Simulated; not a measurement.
# PdO2Cu2, r2SCAN: a self-consistent calculation at fixed positions

Program: an electronic-structure code (development build), plane waves with its own PAW datasets. The cell is a known structure type with other elements put in, then strained and with its atoms displaced. It was generated, and needn't be a real material.

## Input

Lengths are in Å, energies in eV and positions fractional. Keys for the starting density, mixing and convergence are left out.

```yaml
crystal:
  lattice:
    - [0.003872, 2.724987, -0.01181]
    - [4.223839, 0.005863, -0.006315]
    - [2.120716, 1.384855, -4.437452]
  atoms:
    - { symbol: Pd, position: [0.008823, 0.00423, 0.014876] }
    - { symbol: O, position: [0.3669, 0.849957, 0.281148] }
    - { symbol: O, position: [0.703833, 0.122386, 0.75374] }
    - { symbol: Cu, position: [0.337508, 0.354492, 0.295666] }
    - { symbol: Cu, position: [0.580524, 0.640013, 0.735977] }
kpoints:
  mp_grid: { grid: [7, 5, 4], shift: [0.5, 0.5, 0.0] }
magnetization:
  spin_polarized: false
scf:
  occupations: { method: cold, width: 0.1597 }
  lower_state_search: "off"
hamiltonian:
  pseudopotentials: { kind: paw }
  xc: r2scan
basis:
  ecutwfc: 500
```

## Result

- Free energy: -21378.4851 eV per cell, -4275.6970 eV per atom (its zero depends on the PAW datasets)
- Energy extrapolated to zero smearing: -21378.4851 eV per cell
- Valence electrons: 68
- k-points at the start of the run: 71
- Spin: not polarised

Electrons near each atom are the smooth valence density's integral over a sphere (radii in Å: Pd 1.40, O 0.95, Cu 1.40). The spheres may overlap, only waves up to 11 Å⁻¹ are summed, and the values aren't ionic charges.

| Atom | Electrons |
|---|---|
| Pd 1 | 19.46 |
| O 2 | 5.96 |
| O 3 | 6.03 |
| Cu 4 | 18.57 |
| Cu 5 | 18.53 |

Long-wave Fourier components of the smooth valence density, as its integral over the cell times exp(-iG·r), in electrons:

| h k l | d, Å | Re | Im |
|---|---|---|---|
| 0 0 1 | 4.428 | 7.39 | -0.64 |
| 0 1 1 | 3.817 | -0.49 | -0.07 |
| 0 1 0 | 3.808 | -0.03 | -0.14 |
| 1 0 1 | 2.611 | -10.7 | -1.74 |
| 1 0 0 | 2.598 | -12.5 | -4.73 |
| 0 1 2 | 2.423 | 25.7 | -5.33 |
| 0 1 -1 | 2.416 | 26.3 | 2.11 |
| 1 1 1 | 2.293 | 26.8 | 4.50 |
| 1 -1 0 | 2.287 | 26.5 | 7.85 |
| 0 0 2 | 2.214 | -20.7 | 4.41 |
| 0 2 1 | 2.112 | 38.2 | -2.30 |
| 1 1 2 | 2.043 | -0.06 | -2.20 |
| 1 -1 1 | 2.037 | -0.26 | -1.69 |
| 1 1 0 | 2.029 | 7.75 | -1.48 |

This state isn't known to be the ground state.
